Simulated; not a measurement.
# AuSb2, r2SCAN: a self-consistent calculation at fixed positions

Program: an electronic-structure code (development build), plane waves with its own PAW datasets. The cell matches entry 9009002 of the Crystallography Open Database, at 1.025 times its volume per atom.

## Input

Lengths are in Å, energies in eV and positions fractional. Keys for the starting density, mixing and convergence are left out.

```yaml
crystal:
  lattice:
    - [0.0, 3.355696, 3.355696]
    - [3.355696, 0.0, 3.355696]
    - [3.355696, 3.355696, 0.0]
  atoms:
    - { symbol: Au, position: [0.0, 0.0, 0.0] }
    - { symbol: Sb, position: [0.25, 0.25, 0.25] }
    - { symbol: Sb, position: [0.75, 0.75, 0.75] }
kpoints:
  mp_grid: { grid: [5, 5, 5], shift: [0.0, 0.0, 0.0] }
magnetization:
  spin_polarized: false
scf:
  occupations: { method: fermi_dirac, width: 0.0367 }
  lower_state_search: "off"
hamiltonian:
  pseudopotentials: { kind: paw }
  xc: r2scan
basis:
  ecutwfc: 500
```

## Result

- Free energy: -26161.1506 eV per cell, -8720.3835 eV per atom (its zero depends on the PAW datasets)
- Energy extrapolated to zero smearing: -26161.1447 eV per cell
- Valence electrons: 49
- k-points at the start of the run: 10
- Spin: not polarised

Electrons near each atom are the smooth valence density's integral over a sphere (radii in Å: Au 1.40, Sb 1.40). The spheres may overlap, only waves up to 11 Å⁻¹ are summed, and the values aren't ionic charges.

| Atom | Electrons |
|---|---|
| Au 1 | 17.93 |
| Sb 2 | 13.02 |
| Sb 3 | 13.02 |

Long-wave Fourier components of the smooth valence density, as its integral over the cell times exp(-iG·r), in electrons:

| h k l | d, Å | Re | Im |
|---|---|---|---|
| 0 0 1 | 3.875 | 14.1 | 0.00 |
| 0 1 0 | 3.875 | 14.1 | 0.00 |
| 1 0 0 | 3.875 | 14.1 | 0.00 |
| 1 1 1 | 3.875 | 14.1 | 0.00 |
| 0 1 1 | 3.356 | -6.47 | 0.00 |
| 1 0 1 | 3.356 | -6.47 | 0.00 |
| 1 1 0 | 3.356 | -6.47 | 0.00 |
| 0 1 -1 | 2.373 | 23.3 | 0.00 |
| 1 0 -1 | 2.373 | 23.3 | 0.00 |
| 1 1 2 | 2.373 | 23.3 | 0.00 |
| 1 2 1 | 2.373 | 23.3 | 0.00 |
| 1 -1 0 | 2.373 | 23.3 | 0.00 |
| 2 1 1 | 2.373 | 23.3 | 0.00 |
| 0 1 2 | 2.024 | 7.10 | 0.00 |

This state isn't known to be the ground state.
